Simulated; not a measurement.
# Fe2As2Mn2, a composed functional: a self-consistent calculation at fixed positions

Program: an electronic-structure code (development build), plane waves with its own PAW datasets. The cell is strained, with displaced atoms. It was generated, and needn't be a real material.

## Input

Lengths are in Å, energies in eV and positions fractional. Keys for the starting density, mixing and convergence are left out.

```yaml
crystal:
  lattice:
    - [3.697374, 0.009633, 0.010835]
    - [0.009633, 3.668067, -0.004549]
    - [0.017354, -0.007286, 5.87756]
  atoms:
    - { symbol: Fe, position: [0.03755, 0.039148, 0.005452] }
    - { symbol: Fe, position: [0.482819, 0.481259, 0.022662] }
    - { symbol: As, position: [0.9964, 0.492284, 0.78049] }
    - { symbol: As, position: [0.479304, 0.054258, 0.260754] }
    - { symbol: Mn, position: [0.026902, 0.561959, 0.375614] }
    - { symbol: Mn, position: [0.516473, 0.025947, 0.667516] }
kpoints:
  mp_grid: { grid: [3, 3, 2], shift: [0, 0, 0] }
magnetization:
  spin_polarized: false
scf:
  occupations: { method: fermi_dirac }
hamiltonian:
  pseudopotentials: { kind: paw }
  xc: { preset: r2scan0, exx: 0.127 }
basis:
  ecutwfc: 500
```

## Result

The hybrid ran on the mesh above. Its free energy and density were then corrected to a 5×5×3 mesh, by adding the change that an r2SCAN run showed between the two meshes.

- Free energy: -26496.5832 eV per cell, -4416.0972 eV per atom (its zero depends on the PAW datasets)
- Valence electrons: 92
- k-points at the start of the run: 10
- Spin: not polarised

Electrons near each atom are the smooth valence density's integral over a sphere (radii in Å: Fe 1.40, As 1.40, Mn 1.40). The spheres may overlap, only waves up to 11 Å⁻¹ are summed, and the values aren't ionic charges.

| Atom | Electrons |
|---|---|
| Fe 1 | 16.56 |
| Fe 2 | 16.57 |
| As 3 | 14.81 |
| As 4 | 14.81 |
| Mn 5 | 14.45 |
| Mn 6 | 14.48 |

Long-wave Fourier components of the smooth valence density, as its integral over the cell times exp(-iG·r), in electrons:

| h k l | d, Å | Re | Im |
|---|---|---|---|
| 0 0 1 | 5.878 | 14.4 | -0.56 |
| 1 0 0 | 3.697 | -0.29 | -6.37 |
| 0 1 0 | 3.668 | -0.20 | -6.44 |
| 1 0 1 | 3.138 | -3.80 | 1.82 |
| 1 0 -1 | 3.121 | 4.37 | -8.17 |
| 0 1 -1 | 3.115 | -2.13 | -3.76 |
| 0 1 1 | 3.108 | 0.15 | -8.58 |
| 0 0 2 | 2.939 | -1.82 | 2.48 |
| 1 1 0 | 2.611 | -15.6 | 6.30 |
| 1 -1 0 | 2.597 | -14.8 | -6.56 |
| 1 1 1 | 2.388 | 30.5 | -10.9 |
| 1 1 -1 | 2.384 | 22.8 | -3.24 |
| 1 -1 1 | 2.381 | 23.9 | -2.17 |
| 1 -1 -1 | 2.370 | 33.7 | 5.98 |

This state isn't known to be the ground state.
